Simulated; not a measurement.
# Cu, PBE: a self-consistent calculation at fixed positions

Program: an electronic-structure code (development build), plane waves with its own PAW datasets. The system is an isolated atom, molecule or cluster in a periodic box.

## Input

Lengths are in Å, energies in eV and positions fractional. Keys for the starting density, mixing and convergence are left out.

```yaml
crystal:
  lattice:
    - [9.138974, 0.0, 0.0]
    - [0.0, 6.883578, 0.0]
    - [0.0, 0.0, 6.517653]
  atoms:
    - { symbol: Cu, position: [0.674352, 0.099215, 0.20155] }
kpoints:
  mp_grid: { grid: [1, 1, 1], shift: [0.0, 0.0, 0.0] }
magnetization:
  spin_polarized: false
scf:
  occupations: { method: fermi_dirac }
  lower_state_search: "off"
hamiltonian:
  pseudopotentials: { kind: paw }
  xc: pbe
basis:
  ecutwfc: 420
```

## Result

- Free energy: -6621.6534 eV per cell, -6621.6534 eV per atom (its zero depends on the PAW datasets)
- Energy extrapolated to zero smearing: -6621.5691 eV per cell
- Valence electrons: 19
- k-points at the start of the run: 1
- Spin: not polarised

Electrons near each atom are the smooth valence density's integral over a sphere (radii in Å: Cu 1.40). The spheres may overlap, only waves up to 11 Å⁻¹ are summed, and the values aren't ionic charges.

| Atom | Electrons |
|---|---|
| Cu 1 | 17.87 |

Long-wave Fourier components of the smooth valence density, as its integral over the cell times exp(-iG·r), in electrons:

| h k l | d, Å | Re | Im |
|---|---|---|---|
| 1 0 0 | 9.139 | -8.39 | 16.3 |
| 0 1 0 | 6.884 | 14.5 | -10.4 |
| 0 0 1 | 6.518 | 5.31 | -16.9 |
| 1 1 0 | 5.498 | 2.55 | 17.1 |
| 1 -1 0 | 5.498 | -15.4 | 7.87 |
| 1 0 1 | 5.306 | 12.2 | 12.1 |
| 1 0 -1 | 5.306 | -16.9 | -2.92 |
| 0 1 1 | 4.733 | -5.27 | -16.0 |
| 0 1 -1 | 4.733 | 13.5 | 10.1 |
| 2 0 0 | 4.569 | -9.71 | -13.6 |
| 1 1 1 | 4.203 | 16.2 | 2.55 |
| 1 1 -1 | 4.203 | -14.7 | 7.15 |
| 1 -1 1 | 4.203 | 2.73 | 16.1 |
| 1 -1 -1 | 4.203 | -11.5 | -11.7 |

This state isn't known to be the ground state.
